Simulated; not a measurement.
# PrMn2Ge2, PBE: a self-consistent calculation at fixed positions

Program: an electronic-structure code (development build), plane waves with its own PAW datasets. The cell is a known structure type with other elements put in, then strained and with its atoms displaced. It was generated, and needn't be a real material.

## Input

Lengths are in Å, energies in eV and positions fractional. Keys for the starting density, mixing and convergence are left out.

```yaml
crystal:
  lattice:
    - [-0.001428, 4.088869, -0.036066]
    - [3.984685, -0.001428, 0.04292]
    - [1.935289, 2.091062, -5.101383]
  atoms:
    - { symbol: Pr, position: [0.970578, 0.001645, 0.044638] }
    - { symbol: Mn, position: [0.770378, 0.261141, 0.468171] }
    - { symbol: Mn, position: [0.245848, 0.728469, 0.456992] }
    - { symbol: Ge, position: [0.386653, 0.403689, 0.213167] }
    - { symbol: Ge, position: [0.644022, 0.659839, 0.727764] }
kpoints:
  mp_grid: { grid: [5, 5, 4], shift: [0.5, 0.5, 0.0] }
magnetization:
  spin_polarized: false
scf:
  occupations: { method: fermi_dirac }
  lower_state_search: "off"
hamiltonian:
  pseudopotentials: { kind: paw }
  xc: pbe
basis:
  ecutwfc: 420
```

## Result

- Free energy: -23322.6891 eV per cell, -4664.5378 eV per atom (its zero depends on the PAW datasets)
- Energy extrapolated to zero smearing: -23322.4674 eV per cell
- Valence electrons: 71
- k-points at the start of the run: 51
- Spin: not polarised

Electrons near each atom are the smooth valence density's integral over a sphere (radii in Å: Pr 1.40, Mn 1.40, Ge 1.40). The spheres may overlap, only waves up to 11 Å⁻¹ are summed, and the values aren't ionic charges.

| Atom | Electrons |
|---|---|
| Pr 1 | 10.54 |
| Mn 2 | 14.83 |
| Mn 3 | 14.92 |
| Ge 4 | 13.64 |
| Ge 5 | 13.34 |

Long-wave Fourier components of the smooth valence density, as its integral over the cell times exp(-iG·r), in electrons:

| h k l | d, Å | Re | Im |
|---|---|---|---|
| 0 0 1 | 5.103 | -15.3 | -8.57 |
| 1 0 1 | 3.819 | -11.6 | -2.69 |
| 1 0 0 | 3.772 | -5.85 | 2.72 |
| 0 1 0 | 3.739 | -9.80 | 2.83 |
| 0 1 1 | 3.684 | -6.15 | -1.01 |
| 1 -1 0 | 2.854 | 3.63 | 4.66 |
| 1 1 1 | 2.853 | 4.48 | -6.92 |
| 1 0 2 | 2.639 | 17.5 | 2.51 |
| 0 1 -1 | 2.615 | 16.9 | -3.69 |
| 1 0 -1 | 2.592 | 14.9 | -1.20 |
| 0 1 2 | 2.560 | 11.5 | -2.05 |
| 0 0 2 | 2.552 | 3.67 | -0.24 |
| 1 -1 1 | 2.521 | 23.2 | 2.67 |
| 1 1 0 | 2.493 | 21.2 | 0.60 |

This state isn't known to be the ground state.
